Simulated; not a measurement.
# Cr2O2Se2, a composed functional: a self-consistent calculation at fixed positions

Program: an electronic-structure code (development build), plane waves with its own PAW datasets. The cell is a known structure type with other elements put in, at an estimated volume. It was generated, and needn't be a real material.

## Input

Lengths are in Å, energies in eV and positions fractional. Keys for the starting density, mixing and convergence are left out.

```yaml
crystal:
  lattice:
    - [3.630797, 0.0, 0.0]
    - [0.0, 3.630797, 0.0]
    - [0.0, 0.0, 6.321076]
  atoms:
    - { symbol: Cr, position: [0.0, 0.5, 0.18] }
    - { symbol: Cr, position: [0.5, 0.0, 0.82] }
    - { symbol: O, position: [0.0, 0.0, 0.0] }
    - { symbol: O, position: [0.5, 0.5, 0.0] }
    - { symbol: Se, position: [0.0, 0.5, 0.63] }
    - { symbol: Se, position: [0.5, 0.0, 0.37] }
kpoints:
  mp_grid: { grid: [3, 3, 2], shift: [0, 0, 0] }
magnetization:
  spin_polarized: false
scf:
  occupations: { method: gaussian, width: 0.0134 }
hamiltonian:
  pseudopotentials: { kind: paw }
  xc:
    exchange: pbe
    correlation: pbe
    exx: [{ coeff: 0.315, omega: 0.841 }, { coeff: 0.073 }]
basis:
  ecutwfc: 420
```

## Result

The hybrid ran on the mesh above. Its free energy and density were then corrected to a 5×5×3 mesh, by adding the change that a PBE run showed between the two meshes.

- Free energy: -18823.8048 eV per cell, -3137.3008 eV per atom (its zero depends on the PAW datasets)
- Valence electrons: 72
- k-points at the start of the run: 6
- Spin: not polarised

Electrons near each atom are the smooth valence density's integral over a sphere (radii in Å: Cr 1.40, O 0.95, Se 1.40). The spheres may overlap, only waves up to 11 Å⁻¹ are summed, and the values aren't ionic charges.

| Atom | Electrons |
|---|---|
| Cr 1 | 13.13 |
| Cr 2 | 13.13 |
| O 3 | 5.62 |
| O 4 | 5.62 |
| Se 5 | 14.86 |
| Se 6 | 14.86 |

Long-wave Fourier components of the smooth valence density, as its integral over the cell times exp(-iG·r), in electrons:

| h k l | d, Å | Re | Im |
|---|---|---|---|
| 0 0 1 | 6.321 | 2.18 | 0.00 |
| 0 0 2 | 3.160 | -4.28 | 0.00 |
| 0 1 1 | 3.148 | 0.00 | 1.04 |
| 0 1 -1 | 3.148 | 0.00 | -1.04 |
| 1 0 1 | 3.148 | 0.00 | -1.04 |
| 1 0 -1 | 3.148 | 0.00 | 1.04 |
| 1 1 0 | 2.567 | -28.0 | 0.00 |
| 1 -1 0 | 2.567 | -28.0 | 0.00 |
| 0 1 2 | 2.384 | 0.00 | 30.3 |
| 0 1 -2 | 2.384 | 0.00 | -30.3 |
| 1 0 2 | 2.384 | 0.00 | -30.3 |
| 1 0 -2 | 2.384 | 0.00 | 30.3 |
| 1 1 1 | 2.379 | 13.3 | 0.00 |
| 1 1 -1 | 2.379 | 13.3 | 0.00 |

This state isn't known to be the ground state.
